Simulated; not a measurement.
# RhMn3N, PBE: a self-consistent calculation at fixed positions

Program: an electronic-structure code (development build), plane waves with its own PAW datasets. The cell is a known structure type with other elements put in, at an estimated volume. It was generated, and needn't be a real material.

## Input

Lengths are in Å, energies in eV and positions fractional. Keys for the starting density, mixing and convergence are left out.

```yaml
crystal:
  lattice:
    - [3.887313, 0.0, 0.0]
    - [0.0, 3.887313, 0.0]
    - [0.0, 0.0, 3.887313]
  atoms:
    - { symbol: Rh, position: [0.0, 0.0, 0.0] }
    - { symbol: Mn, position: [0.0, 0.5, 0.5] }
    - { symbol: Mn, position: [0.5, 0.0, 0.5] }
    - { symbol: Mn, position: [0.5, 0.5, 0.0] }
    - { symbol: "N", position: [0.5, 0.5, 0.5] }
kpoints:
  mp_grid: { grid: [5, 5, 5], shift: [0.0, 0.0, 0.0] }
magnetization:
  spin_polarized: false
scf:
  occupations: { method: gaussian, width: 0.2092 }
  lower_state_search: "off"
hamiltonian:
  pseudopotentials: { kind: paw }
  xc: pbe
basis:
  ecutwfc: 420
```

## Result

- Free energy: -18483.6619 eV per cell, -3696.7324 eV per atom (its zero depends on the PAW datasets)
- Energy extrapolated to zero smearing: -18483.5775 eV per cell
- Valence electrons: 67
- k-points at the start of the run: 10
- Spin: not polarised

Electrons near each atom are the smooth valence density's integral over a sphere (radii in Å: Rh 1.40, Mn 1.40, N 1.02). The spheres may overlap, only waves up to 11 Å⁻¹ are summed, and the values aren't ionic charges.

| Atom | Electrons |
|---|---|
| Rh 1 | 16.20 |
| Mn 2 | 15.01 |
| Mn 3 | 15.01 |
| Mn 4 | 15.01 |
| N 5 | 5.17 |

Long-wave Fourier components of the smooth valence density, as its integral over the cell times exp(-iG·r), in electrons:

| h k l | d, Å | Re | Im |
|---|---|---|---|
| 0 0 1 | 3.887 | -2.95 | 0.00 |
| 0 1 0 | 3.887 | -2.95 | 0.00 |
| 1 0 0 | 3.887 | -2.95 | 0.00 |
| 0 1 1 | 2.749 | 3.09 | 0.00 |
| 0 1 -1 | 2.749 | 3.09 | 0.00 |
| 1 0 1 | 2.749 | 3.09 | 0.00 |
| 1 0 -1 | 2.749 | 3.09 | 0.00 |
| 1 1 0 | 2.749 | 3.09 | 0.00 |
| 1 -1 0 | 2.749 | 3.09 | 0.00 |
| 1 1 1 | 2.244 | 30.3 | 0.00 |
| 1 1 -1 | 2.244 | 30.3 | 0.00 |
| 1 -1 1 | 2.244 | 30.3 | 0.00 |
| 1 -1 -1 | 2.244 | 30.3 | 0.00 |
| 0 0 2 | 1.944 | 30.0 | 0.00 |

This state isn't known to be the ground state.
